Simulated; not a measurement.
# F6KTl2Mo, r2SCAN: a self-consistent calculation at fixed positions

Program: an electronic-structure code (development build), plane waves with its own PAW datasets. The cell is a slab in vacuum. It was generated, and needn't be a real material.

## Input

Lengths are in Å, energies in eV and positions fractional. Keys for the starting density, mixing and convergence are left out.

```yaml
crystal:
  lattice:
    - [6.28815, 0.0, 0.0]
    - [-3.133946, -5.432669, 0.0]
    - [0.0, 0.0, 21.03857634]
  atoms:
    - { symbol: F, position: [0.795443, 0.172217, 0.40774224] }
    - { symbol: F, position: [0.473424, 0.038569, 0.5394924] }
    - { symbol: F, position: [0.453875, 0.54543, 0.54019982] }
    - { symbol: F, position: [0.831635, 0.76572, 0.40852355] }
    - { symbol: F, position: [0.280182, 0.216126, 0.40401973] }
    - { symbol: F, position: [0.980836, 0.570489, 0.53852969] }
    - { symbol: K, position: [0.606174, 0.374206, 0.47475402] }
    - { symbol: Tl, position: [0.290978, 0.712319, 0.40958636] }
    - { symbol: Tl, position: [0.942405, 0.049823, 0.53417905] }
    - { symbol: Mo, position: [0.306406, 0.717757, 0.59598027] }
kpoints:
  mp_grid: { grid: [4, 4, 1], shift: [0.0, 0.0, 0.0] }
magnetization:
  spin_polarized: false
scf:
  occupations: { method: fermi_dirac }
  lower_state_search: "off"
hamiltonian:
  pseudopotentials: { kind: paw }
  xc: r2scan
efield:
  axis: 3
  dipole_correction: true
  amplitude: -0.136
basis:
  ecutwfc: 500
```

## Result

- Free energy: -34279.5039 eV per cell, -3427.9504 eV per atom (its zero depends on the PAW datasets)
- Energy extrapolated to zero smearing: -34279.2067 eV per cell
- Valence electrons: 91
- k-points at the start of the run: 10
- Spin: not polarised

Electrons near each atom are the smooth valence density's integral over a sphere (radii in Å: F 0.96, K 1.40, Tl 1.40, Mo 1.40). The spheres may overlap, only waves up to 11 Å⁻¹ are summed, and the values aren't ionic charges.

| Atom | Electrons |
|---|---|
| F 1 | 6.55 |
| F 2 | 6.68 |
| F 3 | 6.69 |
| F 4 | 6.54 |
| F 5 | 6.57 |
| F 6 | 6.66 |
| K 7 | 8.05 |
| Tl 8 | 11.02 |
| Tl 9 | 11.04 |
| Mo 10 | 12.25 |

Long-wave Fourier components of the smooth valence density, as its integral over the cell times exp(-iG·r), in electrons:

| h k l | d, Å | Re | Im |
|---|---|---|---|
| 0 0 1 | 21.039 | -81.1 | -4.39 |
| 0 0 2 | 10.519 | 55.1 | 5.90 |
| 0 0 3 | 7.013 | -22.8 | -2.64 |
| 1 0 0 | 5.447 | -4.96 | -8.73 |
| 1 -1 0 | 5.438 | -8.25 | 6.72 |
| 0 1 0 | 5.433 | -0.69 | 9.83 |
| 1 0 1 | 5.273 | 8.48 | 4.51 |
| 1 0 -1 | 5.273 | 0.30 | 7.76 |
| 1 -1 1 | 5.265 | 3.39 | -9.66 |
| 1 -1 -1 | 5.265 | 9.43 | -0.29 |
| 0 1 1 | 5.260 | -4.35 | -8.83 |
| 0 1 -1 | 5.260 | 5.91 | -5.87 |
| 0 0 4 | 5.260 | -5.37 | -5.34 |
| 1 0 2 | 4.837 | -9.64 | 2.59 |

This state isn't known to be the ground state.
